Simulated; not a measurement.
# Tl4, a composed functional: a self-consistent calculation at fixed positions

Program: an electronic-structure code (development build), plane waves with its own PAW datasets. The cell is strained, with displaced atoms. It was generated, and needn't be a real material.

## Input

Lengths are in Å, energies in eV and positions fractional. Keys for the starting density, mixing and convergence are left out.

```yaml
crystal:
  lattice:
    - [5.160415, 3.084934, -0.169041]
    - [-1.704521, 3.057885, -0.081442]
    - [3.362412, -0.177339, 5.494979]
  atoms:
    - { symbol: Tl, position: [0.069604, 0.589307, 0.218228] }
    - { symbol: Tl, position: [0.528174, 0.088253, 0.231294] }
    - { symbol: Tl, position: [0.437922, 0.894922, 0.767082] }
    - { symbol: Tl, position: [0.978933, 0.376433, 0.787448] }
kpoints:
  mp_grid: { grid: [4, 6, 3], shift: [0.0, 0.0, 0.0] }
magnetization:
  spin_polarized: false
scf:
  occupations: { method: fermi_dirac }
  lower_state_search: "off"
hamiltonian:
  pseudopotentials: { kind: paw }
  xc: { exchange: { rpbe: 0.61, slater: 0.39 }, correlation: pbe }
basis:
  ecutwfc: 420
```

## Result

- Free energy: -45198.9075 eV per cell, -11299.7269 eV per atom (its zero depends on the PAW datasets)
- Energy extrapolated to zero smearing: -45198.8742 eV per cell
- Valence electrons: 52
- k-points at the start of the run: 38
- Spin: not polarised

Electrons near each atom are the smooth valence density's integral over a sphere (radii in Å: Tl 1.40). The spheres may overlap, only waves up to 11 Å⁻¹ are summed, and the values aren't ionic charges.

| Atom | Electrons |
|---|---|
| Tl 1 | 11.27 |
| Tl 2 | 11.24 |
| Tl 3 | 11.26 |
| Tl 4 | 11.26 |

Long-wave Fourier components of the smooth valence density, as its integral over the cell times exp(-iG·r), in electrons:

| h k l | d, Å | Re | Im |
|---|---|---|---|
| 0 0 1 | 5.528 | 6.88 | -0.07 |
| 1 0 0 | 5.402 | -0.13 | -5.16 |
| 1 0 1 | 5.157 | 2.10 | 0.63 |
| 0 1 -1 | 3.378 | -1.70 | -1.03 |
| 0 1 0 | 3.291 | 0.60 | -0.61 |
| 1 0 -1 | 3.221 | 1.38 | -1.54 |
| 1 0 2 | 3.066 | 0.29 | 4.23 |
| 1 1 0 | 3.059 | -16.8 | -1.04 |
| 2 0 1 | 3.001 | -10.4 | 0.20 |
| 1 -1 1 | 2.985 | -13.2 | 1.79 |
| 0 0 2 | 2.764 | -23.5 | 0.28 |
| 1 1 -1 | 2.757 | -21.9 | -1.31 |
| 2 0 0 | 2.701 | 19.8 | -0.91 |
| 1 -1 2 | 2.639 | 17.7 | -1.70 |

This state isn't known to be the ground state.
